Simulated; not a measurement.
# IrN6C6H3, a composed functional: a self-consistent calculation at fixed positions

Program: an electronic-structure code (development build), plane waves with its own PAW datasets. The cell is a known structure type with other elements put in, at an estimated volume. It was generated, and needn't be a real material.

## Input

Lengths are in Å, energies in eV and positions fractional. Keys for the starting density, mixing and convergence are left out.

```yaml
crystal:
  lattice:
    - [6.48252051, 0.0, 0.0]
    - [-3.24125975, 5.61402767, 0.0]
    - [0.0, 0.0, 5.78178912]
  atoms:
    - { symbol: Ir, position: [0.0, 0.0, 0.0] }
    - { symbol: "N", position: [0.37647, 0.0, 0.32137] }
    - { symbol: "N", position: [0.0, 0.37647, 0.32137] }
    - { symbol: "N", position: [0.62353, 0.62353, 0.32137] }
    - { symbol: "N", position: [0.0, 0.62353, 0.67863] }
    - { symbol: "N", position: [0.62353, 0.0, 0.67863] }
    - { symbol: "N", position: [0.37647, 0.37647, 0.67863] }
    - { symbol: C, position: [0.23758, 0.0, 0.19419] }
    - { symbol: C, position: [0.0, 0.23758, 0.19419] }
    - { symbol: C, position: [0.76242, 0.76242, 0.19419] }
    - { symbol: C, position: [0.0, 0.76242, 0.80581] }
    - { symbol: C, position: [0.76242, 0.0, 0.80581] }
    - { symbol: C, position: [0.23758, 0.23758, 0.80581] }
    - { symbol: H, position: [0.5, 0.0, 0.5] }
    - { symbol: H, position: [0.0, 0.5, 0.5] }
    - { symbol: H, position: [0.5, 0.5, 0.5] }
kpoints:
  mp_grid: { grid: [3, 3, 3], shift: [0.0, 0.0, 0.5] }
magnetization:
  spin_polarized: false
scf:
  occupations: { method: fermi_dirac }
  lower_state_search: "off"
hamiltonian:
  pseudopotentials: { kind: paw }
  xc: { exchange: r2scan, correlation: pbesol }
basis:
  ecutwfc: 500
```

## Result

- Free energy: -15836.4701 eV per cell, -989.7794 eV per atom (its zero depends on the PAW datasets)
- Energy extrapolated to zero smearing: -15836.4701 eV per cell
- Valence electrons: 74
- k-points at the start of the run: 7
- Spin: not polarised

Electrons near each atom are the smooth valence density's integral over a sphere (radii in Å: Ir 1.40, N 1.02, C 1.06, H 0.66). The spheres may overlap, only waves up to 11 Å⁻¹ are summed, and the values aren't ionic charges.

| Atom | Electrons |
|---|---|
| Ir 1 | 17.61 |
| N 2 | 5.41 |
| N 3 | 5.41 |
| N 4 | 5.41 |
| N 5 | 5.41 |
| N 6 | 5.41 |
| N 7 | 5.41 |
| C 8 | 4.79 |
| C 9 | 4.79 |
| C 10 | 4.79 |
| C 11 | 4.79 |
| C 12 | 4.79 |
| C 13 | 4.79 |
| H 14 | 0.66 |
| H 15 | 0.66 |
| H 16 | 0.66 |

Long-wave Fourier components of the smooth valence density, as its integral over the cell times exp(-iG·r), in electrons:

| h k l | d, Å | Re | Im |
|---|---|---|---|
| 0 0 1 | 5.782 | 7.28 | 0.00 |
| 1 0 0 | 5.614 | 17.4 | 0.00 |
| 1 -1 0 | 5.614 | 17.4 | 0.00 |
| 0 1 0 | 5.614 | 17.4 | 0.00 |
| 1 0 1 | 4.028 | 16.8 | 0.00 |
| 1 0 -1 | 4.028 | 16.8 | 0.00 |
| 1 -1 1 | 4.028 | 16.8 | 0.00 |
| 1 -1 -1 | 4.028 | 16.8 | 0.00 |
| 0 1 1 | 4.028 | 16.8 | 0.00 |
| 0 1 -1 | 4.028 | 16.8 | 0.00 |
| 2 -1 0 | 3.241 | -3.95 | 0.00 |
| 1 1 0 | 3.241 | -3.95 | 0.00 |
| 1 -2 0 | 3.241 | -3.95 | 0.00 |
| 0 0 2 | 2.891 | -11.1 | 0.00 |

This state isn't known to be the ground state.
